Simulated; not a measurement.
# Tb3Mn3SiRh2F, a composed functional: a self-consistent calculation at fixed positions

Program: an electronic-structure code (development build), plane waves with its own PAW datasets. The cell is a crystal's, with a point defect. It was generated, and needn't be a real material.

## Input

Lengths are in Å, energies in eV and positions fractional. Keys for the starting density, mixing and convergence are left out.

```yaml
crystal:
  lattice:
    - [7.122486, -0.001342, 0.012995]
    - [-3.562406, 6.17484, -0.011622]
    - [0.007946, -0.003618, 4.344926]
  atoms:
    - { symbol: Tb, position: [0.558117, 0.992355, 0.499809] }
    - { symbol: Tb, position: [0.441087, 0.438214, 0.491114] }
    - { symbol: Tb, position: [0.99218, 0.563122, 0.514288] }
    - { symbol: Mn, position: [0.246593, 0.001527, 0.992757] }
    - { symbol: Mn, position: [0.755136, 0.771244, 0.008793] }
    - { symbol: Mn, position: [0.997585, 0.245951, 0.994283] }
    - { symbol: Si, position: [0.002977, 0.992526, 0.489316] }
    - { symbol: Rh, position: [0.331368, 0.660047, 0.995066] }
    - { symbol: Rh, position: [0.669258, 0.330082, 0.985483] }
    - { symbol: F, position: [0.963603, 0.203707, 0.58622] }
kpoints:
  mp_grid: { grid: [3, 3, 4], shift: [0.5, 0.5, 0.5] }
magnetization:
  spin_polarized: false
scf:
  occupations: { method: cold, width: 0.0304 }
hamiltonian:
  pseudopotentials: { kind: paw }
  xc: { exchange: r2scan, correlation: pbesol }
total_charge: -1
basis:
  ecutwfc: 500
```

## Result

- Free energy: -55892.9032 eV per cell, -5589.2903 eV per atom (its zero depends on the PAW datasets)
- Energy extrapolated to zero smearing: -55892.9029 eV per cell
- Valence electrons: 148
- k-points at the start of the run: 18
- Spin: not polarised

Electrons near each atom are the smooth valence density's integral over a sphere (radii in Å: Tb 1.40, Mn 1.40, Si 1.40, Rh 1.40, F 0.96). The spheres may overlap, only waves up to 11 Å⁻¹ are summed, and the values aren't ionic charges.

| Atom | Electrons |
|---|---|
| Tb 1 | 16.83 |
| Tb 2 | 16.81 |
| Tb 3 | 16.84 |
| Mn 4 | 14.23 |
| Mn 5 | 14.25 |
| Mn 6 | 14.83 |
| Si 7 | 3.97 |
| Rh 8 | 16.30 |
| Rh 9 | 16.31 |
| F 10 | 6.95 |

Long-wave Fourier components of the smooth valence density, as its integral over the cell times exp(-iG·r), in electrons:

| h k l | d, Å | Re | Im |
|---|---|---|---|
| 0 1 0 | 6.174 | -8.80 | -5.80 |
| 1 -1 0 | 6.171 | -11.2 | 7.30 |
| 1 0 0 | 6.169 | -5.49 | 2.39 |
| 0 0 1 | 4.345 | 13.9 | 5.46 |
| 1 -2 0 | 3.564 | -2.49 | -1.34 |
| 1 1 0 | 3.563 | 2.95 | -7.63 |
| 2 -1 0 | 3.561 | -1.66 | 6.94 |
| 1 -1 1 | 3.559 | 6.69 | -5.56 |
| 1 0 1 | 3.556 | 4.80 | 2.72 |
| 0 1 -1 | 3.556 | 5.02 | 3.19 |
| 0 1 1 | 3.550 | 12.6 | 3.19 |
| 1 0 -1 | 3.548 | 5.68 | -5.78 |
| 1 -1 -1 | 3.546 | 9.93 | 0.70 |
| 0 2 0 | 3.087 | 4.42 | -0.37 |

This state isn't known to be the ground state.
